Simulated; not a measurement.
# Ag3Tb3Ge3, r2SCAN: a self-consistent calculation at fixed positions

Program: an electronic-structure code (development build), plane waves with its own PAW datasets. The cell is a slab in vacuum. It was generated, and needn't be a real material.

## Input

Lengths are in Å, energies in eV and positions fractional. Keys for the starting density, mixing and convergence are left out.

```yaml
crystal:
  lattice:
    - [4.033656, 0.0, 0.0]
    - [-0.250736, -12.299484, 0.0]
    - [0.0, 0.0, 19.70468305]
  atoms:
    - { symbol: Ag, position: [0.018324, 0.853441, 0.46807625] }
    - { symbol: Tb, position: [0.998758, 0.55708, 0.56758127] }
    - { symbol: Tb, position: [0.013729, 0.355623, 0.43136954] }
    - { symbol: Tb, position: [0.003303, 0.152284, 0.56863046] }
    - { symbol: Ge, position: [0.507382, 0.733575, 0.506397] }
    - { symbol: Ge, position: [0.506991, 0.349397, 0.55206351] }
    - { symbol: Ge, position: [0.508288, 0.977535, 0.50985228] }
    - { symbol: Ag, position: [0.501626, 0.518271, 0.45996622] }
    - { symbol: Ag, position: [0.49149, 0.185688, 0.46445644] }
kpoints:
  mp_grid: { grid: [5, 2, 1], shift: [0.0, 0.0, 0.0] }
magnetization:
  spin_polarized: false
scf:
  occupations: { method: fermi_dirac }
hamiltonian:
  pseudopotentials: { kind: paw }
  xc: r2scan
efield:
  axis: 3
  dipole_correction: true
basis:
  ecutwfc: 500
```

## Result

- Free energy: -65571.5088 eV per cell, -7285.7232 eV per atom (its zero depends on the PAW datasets)
- Energy extrapolated to zero smearing: -65571.2047 eV per cell
- Valence electrons: 156
- k-points at the start of the run: 6
- Spin: not polarised

Electrons near each atom are the smooth valence density's integral over a sphere (radii in Å: Ag 1.40, Tb 1.40, Ge 1.40). The spheres may overlap, only waves up to 11 Å⁻¹ are summed, and the values aren't ionic charges.

| Atom | Electrons |
|---|---|
| Ag 1 | 18.08 |
| Tb 2 | 16.75 |
| Tb 3 | 16.85 |
| Tb 4 | 16.79 |
| Ge 5 | 12.76 |
| Ge 6 | 12.91 |
| Ge 7 | 12.76 |
| Ag 8 | 18.17 |
| Ag 9 | 18.21 |

Long-wave Fourier components of the smooth valence density, as its integral over the cell times exp(-iG·r), in electrons:

| h k l | d, Å | Re | Im |
|---|---|---|---|
| 0 0 1 | 19.705 | -147 | 0.94 |
| 0 1 0 | 12.300 | -13.5 | -18.5 |
| 0 1 1 | 10.434 | 11.5 | 16.5 |
| 0 1 -1 | 10.434 | 10.9 | 14.7 |
| 0 0 2 | 9.852 | 122 | -0.54 |
| 0 1 2 | 7.689 | -5.61 | -9.22 |
| 0 1 -2 | 7.689 | -4.41 | -6.12 |
| 0 0 3 | 6.568 | -87.1 | -1.87 |
| 0 2 0 | 6.150 | -1.13 | 3.03 |
| 0 2 1 | 5.870 | 13.7 | -0.75 |
| 0 2 -1 | 5.870 | -11.2 | -5.91 |
| 0 1 3 | 5.794 | -2.48 | -1.35 |
| 0 1 -3 | 5.794 | -4.38 | -4.76 |
| 0 2 2 | 5.217 | -23.4 | -0.42 |

This state isn't known to be the ground state.
